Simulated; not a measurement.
# YB2Co3, r2SCAN: a self-consistent calculation at fixed positions

Program: an electronic-structure code (development build), plane waves with its own PAW datasets. The cell is a known structure type with other elements put in, at an estimated volume. It was generated, and needn't be a real material.

## Input

Lengths are in Å, energies in eV and positions fractional. Keys for the starting density, mixing and convergence are left out.

```yaml
crystal:
  lattice:
    - [5.000516, 0.0, 0.0]
    - [-2.500258, 4.330576, 0.0]
    - [0.0, 0.0, 3.081115]
  atoms:
    - { symbol: "Y", position: [0.0, 0.0, 0.0] }
    - { symbol: B, position: [0.3333, 0.6667, 0.0] }
    - { symbol: B, position: [0.6666, 0.3333, 0.0] }
    - { symbol: Co, position: [0.5, 0.0, 0.5] }
    - { symbol: Co, position: [0.5, 0.5, 0.5] }
    - { symbol: Co, position: [0.0, 0.5, 0.5] }
kpoints:
  mp_grid: { grid: [4, 4, 6], shift: [0.0, 0.0, 0.0] }
magnetization:
  spin_polarized: false
scf:
  occupations: { method: methfessel_paxton, width: 0.0121 }
  lower_state_search: "off"
hamiltonian:
  pseudopotentials: { kind: paw }
  xc: r2scan
basis:
  ecutwfc: 500
```

## Result

- Free energy: -19569.7504 eV per cell, -3261.6251 eV per atom (its zero depends on the PAW datasets)
- Energy extrapolated to zero smearing: -19569.7503 eV per cell
- Valence electrons: 68
- k-points at the start of the run: 28
- Spin: not polarised

Electrons near each atom are the smooth valence density's integral over a sphere (radii in Å: Y 1.40, B 1.15, Co 1.39). The spheres may overlap, only waves up to 11 Å⁻¹ are summed, and the values aren't ionic charges.

| Atom | Electrons |
|---|---|
| Y 1 | 8.95 |
| B 2 | 2.93 |
| B 3 | 2.93 |
| Co 4 | 17.35 |
| Co 5 | 17.35 |
| Co 6 | 17.35 |

Long-wave Fourier components of the smooth valence density, as its integral over the cell times exp(-iG·r), in electrons:

| h k l | d, Å | Re | Im |
|---|---|---|---|
| 0 1 0 | 4.331 | -9.25 | 0.00 |
| 1 0 0 | 4.331 | -9.25 | 0.00 |
| 1 -1 0 | 4.331 | -9.25 | 0.00 |
| 0 0 1 | 3.081 | -30.2 | 0.00 |
| 0 1 1 | 2.510 | 14.6 | 0.00 |
| 0 1 -1 | 2.510 | 14.6 | 0.00 |
| 1 0 1 | 2.510 | 14.6 | 0.00 |
| 1 0 -1 | 2.510 | 14.6 | 0.00 |
| 1 -1 1 | 2.510 | 14.6 | 0.00 |
| 1 -1 -1 | 2.510 | 14.6 | 0.00 |
| 1 1 0 | 2.500 | -5.42 | 0.00 |
| 1 -2 0 | 2.500 | -5.42 | 0.00 |
| 2 -1 0 | 2.500 | -5.42 | 0.00 |
| 0 2 0 | 2.165 | 33.2 | 0.00 |

This state isn't known to be the ground state.
